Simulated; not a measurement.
# Se4Tl2Fe2SrGa4, a composed functional: a self-consistent calculation at fixed positions

Program: an electronic-structure code (development build), plane waves with its own PAW datasets. The cell is a stack of two films. It was generated, and needn't be a real material.

## Input

Lengths are in Å, energies in eV and positions fractional. Keys for the starting density, mixing and convergence are left out.

```yaml
crystal:
  lattice:
    - [6.85934, 0.035524, -0.175256]
    - [2.241086, -5.060393, 0.046227]
    - [-0.254427, -0.199739, 9.734618]
  atoms:
    - { symbol: Se, position: [0.695631, 0.469249, 0.343546] }
    - { symbol: Se, position: [0.244542, 0.374468, 0.287343] }
    - { symbol: Tl, position: [0.293631, 0.891051, 0.104804] }
    - { symbol: Tl, position: [0.645416, 0.937667, 0.513512] }
    - { symbol: Fe, position: [0.921727, 0.551713, 0.146766] }
    - { symbol: Fe, position: [0.998762, 0.342962, 0.482474] }
    - { symbol: Se, position: [0.835156, 0.932547, 0.118184] }
    - { symbol: Se, position: [0.115236, 0.913858, 0.526866] }
    - { symbol: Sr, position: [0.894758, 0.414913, 0.876786] }
    - { symbol: Ga, position: [0.946777, 0.898883, 0.678946] }
    - { symbol: Ga, position: [0.532303, 0.116296, 0.763788] }
    - { symbol: Ga, position: [0.300209, 0.726954, 0.801763] }
    - { symbol: Ga, position: [0.446153, 0.138657, 0.950939] }
kpoints:
  mp_grid: { grid: [3, 4, 2], shift: [0.5, 0.5, 0.0] }
magnetization:
  spin_polarized: false
scf:
  occupations: { method: methfessel_paxton, width: 0.0501 }
  lower_state_search: "off"
hamiltonian:
  pseudopotentials: { kind: paw }
  xc: { exchange: pbe, correlation: lda }
basis:
  ecutwfc: 420
```

## Result

- Free energy: -72976.8872 eV per cell, -5613.6067 eV per atom (its zero depends on the PAW datasets)
- Energy extrapolated to zero smearing: -72976.8874 eV per cell
- Valence electrons: 184
- k-points at the start of the run: 12
- Spin: not polarised

Electrons near each atom are the smooth valence density's integral over a sphere (radii in Å: Se 1.40, Tl 1.40, Fe 1.40, Sr 1.40, Ga 1.40). The spheres may overlap, only waves up to 11 Å⁻¹ are summed, and the values aren't ionic charges.

| Atom | Electrons |
|---|---|
| Se 1 | 14.99 |
| Se 2 | 14.93 |
| Tl 3 | 11.32 |
| Tl 4 | 11.36 |
| Fe 5 | 16.13 |
| Fe 6 | 15.65 |
| Se 7 | 15.39 |
| Se 8 | 15.59 |
| Sr 9 | 8.04 |
| Ga 10 | 12.87 |
| Ga 11 | 12.43 |
| Ga 12 | 11.84 |
| Ga 13 | 12.46 |

Long-wave Fourier components of the smooth valence density, as its integral over the cell times exp(-iG·r), in electrons:

| h k l | d, Å | Re | Im |
|---|---|---|---|
| 0 0 1 | 9.719 | -6.40 | -10.4 |
| 1 0 0 | 6.277 | 22.9 | 3.19 |
| 1 0 -1 | 5.433 | -26.0 | 10.5 |
| 1 0 1 | 5.126 | -9.51 | -17.2 |
| 0 1 0 | 5.069 | 14.1 | 1.46 |
| 1 1 0 | 5.059 | -15.8 | 5.86 |
| 0 0 2 | 4.859 | 1.16 | -7.53 |
| 0 1 1 | 4.571 | -4.23 | 39.5 |
| 1 1 -1 | 4.507 | -0.73 | -6.34 |
| 1 1 1 | 4.468 | -25.8 | 30.1 |
| 0 1 -1 | 4.421 | 9.79 | -27.8 |
| 1 0 -2 | 3.967 | 4.82 | 34.3 |
| 1 0 2 | 3.729 | 21.1 | -26.4 |
| 0 1 2 | 3.581 | 53.9 | -36.7 |

This state isn't known to be the ground state.
